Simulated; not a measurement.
# Mn3O8Cd2, PBE: a self-consistent calculation at fixed positions

Program: an electronic-structure code (development build), plane waves with its own PAW datasets. The cell is strained, with displaced atoms. It was generated, and needn't be a real material.

## Input

Lengths are in Å, energies in eV and positions fractional. Keys for the starting density, mixing and convergence are left out.

```yaml
crystal:
  lattice:
    - [0.020842, 5.745699, 0.128025]
    - [5.6345, -2.853461, -0.138147]
    - [1.784688, -0.096563, -4.659208]
  atoms:
    - { symbol: Mn, position: [0.265837, 0.999348, 0.006947] }
    - { symbol: Mn, position: [0.740403, 0.016969, 0.991203] }
    - { symbol: O, position: [0.08614, 0.167097, 0.110927] }
    - { symbol: O, position: [0.90453, 0.83949, 0.912044] }
    - { symbol: Mn, position: [0.003083, 0.009692, 0.493388] }
    - { symbol: O, position: [0.312276, 0.186075, 0.593959] }
    - { symbol: O, position: [0.136143, 0.817113, 0.387591] }
    - { symbol: O, position: [0.670991, 0.813141, 0.388045] }
    - { symbol: O, position: [0.847663, 0.170475, 0.624445] }
    - { symbol: Cd, position: [0.7185, 0.449249, 0.326433] }
    - { symbol: Cd, position: [0.285619, 0.550023, 0.659132] }
    - { symbol: O, position: [0.590022, 0.192795, 0.08606] }
    - { symbol: O, position: [0.389157, 0.804786, 0.927854] }
kpoints:
  mp_grid: { grid: [4, 4, 4], shift: [0.0, 0.5, 0.5] }
magnetization:
  spin_polarized: false
scf:
  occupations: { method: fermi_dirac }
  lower_state_search: "off"
hamiltonian:
  pseudopotentials: { kind: paw }
  xc: pbe
basis:
  ecutwfc: 420
```

## Result

- Free energy: -32740.7520 eV per cell, -2518.5194 eV per atom (its zero depends on the PAW datasets)
- Energy extrapolated to zero smearing: -32740.4938 eV per cell
- Valence electrons: 133
- k-points at the start of the run: 32
- Spin: not polarised

Electrons near each atom are the smooth valence density's integral over a sphere (radii in Å: Mn 1.40, O 0.95, Cd 1.40). The spheres may overlap, only waves up to 11 Å⁻¹ are summed, and the values aren't ionic charges.

| Atom | Electrons |
|---|---|
| Mn 1 | 16.16 |
| Mn 2 | 16.36 |
| O 3 | 5.75 |
| O 4 | 5.71 |
| Mn 5 | 16.31 |
| O 6 | 5.70 |
| O 7 | 5.69 |
| O 8 | 5.67 |
| O 9 | 5.74 |
| Cd 10 | 18.61 |
| Cd 11 | 18.60 |
| O 12 | 5.68 |
| O 13 | 5.63 |

Long-wave Fourier components of the smooth valence density, as its integral over the cell times exp(-iG·r), in electrons:

| h k l | d, Å | Re | Im |
|---|---|---|---|
| 0 1 0 | 5.244 | 24.7 | -1.99 |
| 1 0 0 | 5.085 | 6.00 | -0.32 |
| 1 -1 0 | 4.989 | 8.94 | 0.74 |
| 0 0 1 | 4.632 | -2.52 | -2.36 |
| 0 1 1 | 4.365 | 22.0 | -0.26 |
| 1 -1 -1 | 3.829 | 13.8 | -1.12 |
| 1 0 1 | 3.692 | 12.7 | 1.32 |
| 1 0 -1 | 3.208 | -33.0 | 1.88 |
| 1 -1 1 | 3.080 | -39.7 | -2.00 |
| 1 1 0 | 3.017 | 25.2 | -0.46 |
| 1 -2 -1 | 2.989 | -36.6 | 0.83 |
| 0 1 -1 | 2.969 | 28.8 | -0.46 |
| 1 1 1 | 2.960 | -35.8 | 0.60 |
| 1 -2 0 | 2.956 | 19.4 | 1.32 |

This state isn't known to be the ground state.
